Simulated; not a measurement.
# Gd3Al7Ag2, PBE: a self-consistent calculation at fixed positions

Program: an electronic-structure code (development build), plane waves with its own PAW datasets. The cell matches entry 1509774 of the Crystallography Open Database, at 1.004 times its volume per atom.

## Input

Lengths are in Å, energies in eV and positions fractional. Keys for the starting density, mixing and convergence are left out.

```yaml
crystal:
  lattice:
    - [2.787262, 4.827679, 0.0]
    - [-2.787262, 4.827679, 0.0]
    - [0.0, -3.218449, 8.806201]
  atoms:
    - { symbol: Gd, position: [0.0, 0.0, 0.0] }
    - { symbol: Gd, position: [0.1419, 0.1419, 0.4257] }
    - { symbol: Gd, position: [0.8581, 0.8581, 0.5743] }
    - { symbol: Al, position: [0.5859, 0.0798, 0.2516] }
    - { symbol: Al, position: [0.5859, 0.5859, 0.2516] }
    - { symbol: Al, position: [0.0798, 0.5859, 0.2516] }
    - { symbol: Al, position: [0.4141, 0.9202, 0.7484] }
    - { symbol: Al, position: [0.9202, 0.4141, 0.7484] }
    - { symbol: Al, position: [0.4141, 0.4141, 0.7484] }
    - { symbol: Al, position: [0.5, 0.5, 0.5] }
    - { symbol: Ag, position: [0.3357, 0.3357, 0.0071] }
    - { symbol: Ag, position: [0.6643, 0.6643, 0.9929] }
kpoints:
  mp_grid: { grid: [4, 4, 2], shift: [0.0, 0.0, 0.0] }
magnetization:
  spin_polarized: false
scf:
  occupations: { method: fermi_dirac }
  lower_state_search: "off"
hamiltonian:
  pseudopotentials: { kind: paw }
  xc: pbe
basis:
  ecutwfc: 420
```

## Result

- Free energy: -46924.7611 eV per cell, -3910.3968 eV per atom (its zero depends on the PAW datasets)
- Energy extrapolated to zero smearing: -46923.5009 eV per cell
- Valence electrons: 113
- k-points at the start of the run: 14
- Spin: not polarised

Electrons near each atom are the smooth valence density's integral over a sphere (radii in Å: Gd 1.40, Al 1.40, Ag 1.40). The spheres may overlap, only waves up to 11 Å⁻¹ are summed, and the values aren't ionic charges.

| Atom | Electrons |
|---|---|
| Gd 1 | 15.79 |
| Gd 2 | 15.92 |
| Gd 3 | 15.92 |
| Al 4 | 2.16 |
| Al 5 | 2.16 |
| Al 6 | 2.16 |
| Al 7 | 2.16 |
| Al 8 | 2.16 |
| Al 9 | 2.16 |
| Al 10 | 2.19 |
| Ag 11 | 18.22 |
| Ag 12 | 18.22 |

Long-wave Fourier components of the smooth valence density, as its integral over the cell times exp(-iG·r), in electrons:

| h k l | d, Å | Re | Im |
|---|---|---|---|
| 0 0 1 | 8.806 | 20.2 | 0.00 |
| 1 0 0 | 4.749 | 11.1 | 0.00 |
| 1 1 -1 | 4.749 | 11.1 | 0.00 |
| 0 1 0 | 4.749 | 11.1 | 0.00 |
| 1 0 -1 | 4.534 | -7.04 | 0.00 |
| 1 1 0 | 4.534 | -7.04 | 0.00 |
| 0 1 -1 | 4.534 | -7.04 | 0.00 |
| 0 0 2 | 4.403 | 53.4 | 0.00 |
| 1 0 1 | 3.897 | -24.2 | 0.00 |
| 1 1 -2 | 3.897 | -24.2 | 0.00 |
| 0 1 1 | 3.897 | -24.2 | 0.00 |
| 0 1 -2 | 3.564 | -5.66 | 0.00 |
| 1 0 -2 | 3.564 | -5.66 | 0.00 |
| 1 1 1 | 3.564 | -5.65 | 0.00 |

This state isn't known to be the ground state.
